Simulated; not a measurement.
# La2Se4V2O2, r2SCAN +U: a self-consistent calculation at fixed positions

Program: an electronic-structure code (development build), plane waves with its own PAW datasets. The cell is a slab in vacuum. It was generated, and needn't be a real material.

## Input

Lengths are in Å, energies in eV and positions fractional. Keys for the starting density, mixing and convergence are left out.

```yaml
crystal:
  lattice:
    - [6.199495, 0.0, 0.0]
    - [-0.044702, -8.498282, 0.0]
    - [0.0, 0.0, 20.22191922]
  atoms:
    - { symbol: La, position: [0.297586, 0.814255, 0.54900386] }
    - { symbol: La, position: [0.477197, 0.20366, 0.46988519] }
    - { symbol: Se, position: [0.797902, 0.801454, 0.4951347] }
    - { symbol: Se, position: [0.962373, 0.20454, 0.51816401] }
    - { symbol: Se, position: [0.233934, 0.545875, 0.45115468] }
    - { symbol: Se, position: [0.506756, 0.467538, 0.57966403] }
    - { symbol: V, position: [0.000803, 0.994116, 0.42033597] }
    - { symbol: V, position: [0.876859, 0.516311, 0.51038869] }
    - { symbol: O, position: [0.252287, 0.943099, 0.44912471] }
    - { symbol: O, position: [0.482292, 0.065488, 0.57673851] }
kpoints:
  mp_grid: { grid: [3, 2, 1], shift: [0.5, 0.5, 0.0] }
magnetization:
  spin_polarized: false
scf:
  occupations: { method: fermi_dirac, width: 0.0236 }
  lower_state_search: "off"
hamiltonian:
  pseudopotentials: { kind: paw }
  xc: r2scan
  hubbard:
    projectors: all-electron-ortho-atomic
    sites: [{ species: V, l: d, u_eff: 1.99 }]
efield:
  axis: 3
  dipole_correction: true
basis:
  ecutwfc: 500
```

## Result

- Free energy: -41414.3341 eV per cell, -4141.4334 eV per atom (its zero depends on the PAW datasets)
- Energy extrapolated to zero smearing: -41414.3340 eV per cell
- Valence electrons: 124
- k-points at the start of the run: 3
- Spin: not polarised

Electrons near each atom are the smooth valence density's integral over a sphere (radii in Å: La 1.40, Se 1.40, V 1.40, O 0.95). The spheres may overlap, only waves up to 11 Å⁻¹ are summed, and the values aren't ionic charges.

| Atom | Electrons |
|---|---|
| La 1 | 8.11 |
| La 2 | 8.09 |
| Se 3 | 15.08 |
| Se 4 | 14.95 |
| Se 5 | 15.01 |
| Se 6 | 14.90 |
| V 7 | 12.44 |
| V 8 | 11.74 |
| O 9 | 5.75 |
| O 10 | 5.48 |

Eigenvalues of the Hubbard occupation matrices (for one spin):

- V 7 3d: 0.10 0.15 0.23 0.34 0.96
- V 8 3d: 0.06 0.09 0.28 0.43 0.91

Long-wave Fourier components of the smooth valence density, as its integral over the cell times exp(-iG·r), in electrons:

| h k l | d, Å | Re | Im |
|---|---|---|---|
| 0 0 1 | 20.222 | -116 | 1.08 |
| 0 0 2 | 10.111 | 95.5 | -1.43 |
| 0 1 0 | 8.498 | -3.32 | 2.00 |
| 0 1 1 | 7.835 | 6.27 | -9.42 |
| 0 1 -1 | 7.835 | 0.43 | 5.11 |
| 0 0 3 | 6.741 | -67.3 | 0.60 |
| 0 1 2 | 6.506 | -8.68 | 14.5 |
| 0 1 -2 | 6.506 | 1.87 | -9.44 |
| 1 0 0 | 6.199 | 8.37 | -4.04 |
| 1 0 1 | 5.927 | -14.3 | -10.2 |
| 1 0 -1 | 5.927 | -4.77 | 15.4 |
| 1 0 2 | 5.285 | 21.6 | 22.6 |
| 1 0 -2 | 5.285 | 3.75 | -20.0 |
| 0 1 3 | 5.281 | 10.1 | -15.5 |

This state isn't known to be the ground state.
